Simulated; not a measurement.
# In6Au2Ca2Li2O4, a composed functional: a self-consistent calculation at fixed positions

Program: an electronic-structure code (development build), plane waves with its own PAW datasets. The cell is a stack of two films. It was generated, and needn't be a real material.

## Input

Lengths are in Å, energies in eV and positions fractional. Keys for the starting density, mixing and convergence are left out.

```yaml
crystal:
  lattice:
    - [5.724388, 0.027432, -0.012688]
    - [-2.008609, -4.622177, 0.005749]
    - [-0.024473, -0.003174, 10.905184]
  atoms:
    - { symbol: In, position: [0.52974, 0.498535, 0.36921] }
    - { symbol: In, position: [0.986666, 0.20764, 0.059208] }
    - { symbol: In, position: [0.975169, 0.234779, 0.442252] }
    - { symbol: In, position: [0.515319, 0.487861, 0.124203] }
    - { symbol: Au, position: [0.69794, 0.075866, 0.249203] }
    - { symbol: Au, position: [0.833782, 0.644552, 0.567892] }
    - { symbol: Ca, position: [0.124092, 0.793784, 0.246516] }
    - { symbol: Ca, position: [0.397258, 0.924143, 0.567131] }
    - { symbol: In, position: [0.534338, 0.268933, 0.893803] }
    - { symbol: In, position: [0.020028, 0.263087, 0.755116] }
    - { symbol: Li, position: [0.036714, 0.769712, 0.909373] }
    - { symbol: Li, position: [0.522688, 0.783769, 0.760264] }
    - { symbol: O, position: [0.772958, 0.9916, 0.90657] }
    - { symbol: O, position: [0.277193, 0.012699, 0.749811] }
    - { symbol: O, position: [0.799426, 0.497828, 0.748883] }
    - { symbol: O, position: [0.269746, 0.502214, 0.909994] }
kpoints:
  mp_grid: { grid: [4, 4, 2], shift: [0.5, 0.0, 0.5] }
magnetization:
  spin_polarized: false
scf:
  occupations: { method: methfessel_paxton, width: 0.0163 }
  lower_state_search: "off"
hamiltonian:
  pseudopotentials: { kind: paw }
  xc: { exchange: { pbe: 0.31, rpw86: 0.69 }, correlation: lda }
basis:
  ecutwfc: 420
```

## Result

- Free energy: -67152.5105 eV per cell, -4197.0319 eV per atom (its zero depends on the PAW datasets)
- Energy extrapolated to zero smearing: -67152.5105 eV per cell
- Valence electrons: 166
- k-points at the start of the run: 16
- Spin: not polarised

Electrons near each atom are the smooth valence density's integral over a sphere (radii in Å: In 1.40, Au 1.40, Ca 1.40, Li 1.40, O 0.95). The spheres may overlap, only waves up to 11 Å⁻¹ are summed, and the values aren't ionic charges.

| Atom | Electrons |
|---|---|
| In 1 | 11.64 |
| In 2 | 11.68 |
| In 3 | 11.61 |
| In 4 | 11.60 |
| Au 5 | 18.05 |
| Au 6 | 17.96 |
| Ca 7 | 8.47 |
| Ca 8 | 8.56 |
| In 9 | 11.59 |
| In 10 | 11.60 |
| Li 11 | 2.79 |
| Li 12 | 2.93 |
| O 13 | 5.70 |
| O 14 | 5.68 |
| O 15 | 5.73 |
| O 16 | 5.65 |

Long-wave Fourier components of the smooth valence density, as its integral over the cell times exp(-iG·r), in electrons:

| h k l | d, Å | Re | Im |
|---|---|---|---|
| 0 0 1 | 10.905 | -2.08 | -0.35 |
| 0 0 2 | 5.453 | -9.13 | 4.86 |
| 1 0 0 | 5.239 | 3.23 | 24.9 |
| 1 0 -1 | 4.729 | -16.3 | -19.5 |
| 1 0 1 | 4.715 | 1.06 | 3.08 |
| 0 1 0 | 4.612 | -4.90 | -20.4 |
| 1 -1 0 | 4.468 | 3.30 | 5.03 |
| 0 1 1 | 4.249 | 1.90 | -23.4 |
| 0 1 -1 | 4.247 | 4.34 | -14.6 |
| 1 -1 -1 | 4.140 | -10.3 | 15.4 |
| 1 -1 1 | 4.129 | 18.4 | 10.9 |
| 1 0 -2 | 3.785 | 2.52 | 7.28 |
| 1 0 2 | 3.771 | 9.18 | -8.45 |
| 0 0 3 | 3.635 | -12.8 | 10.8 |

This state isn't known to be the ground state.
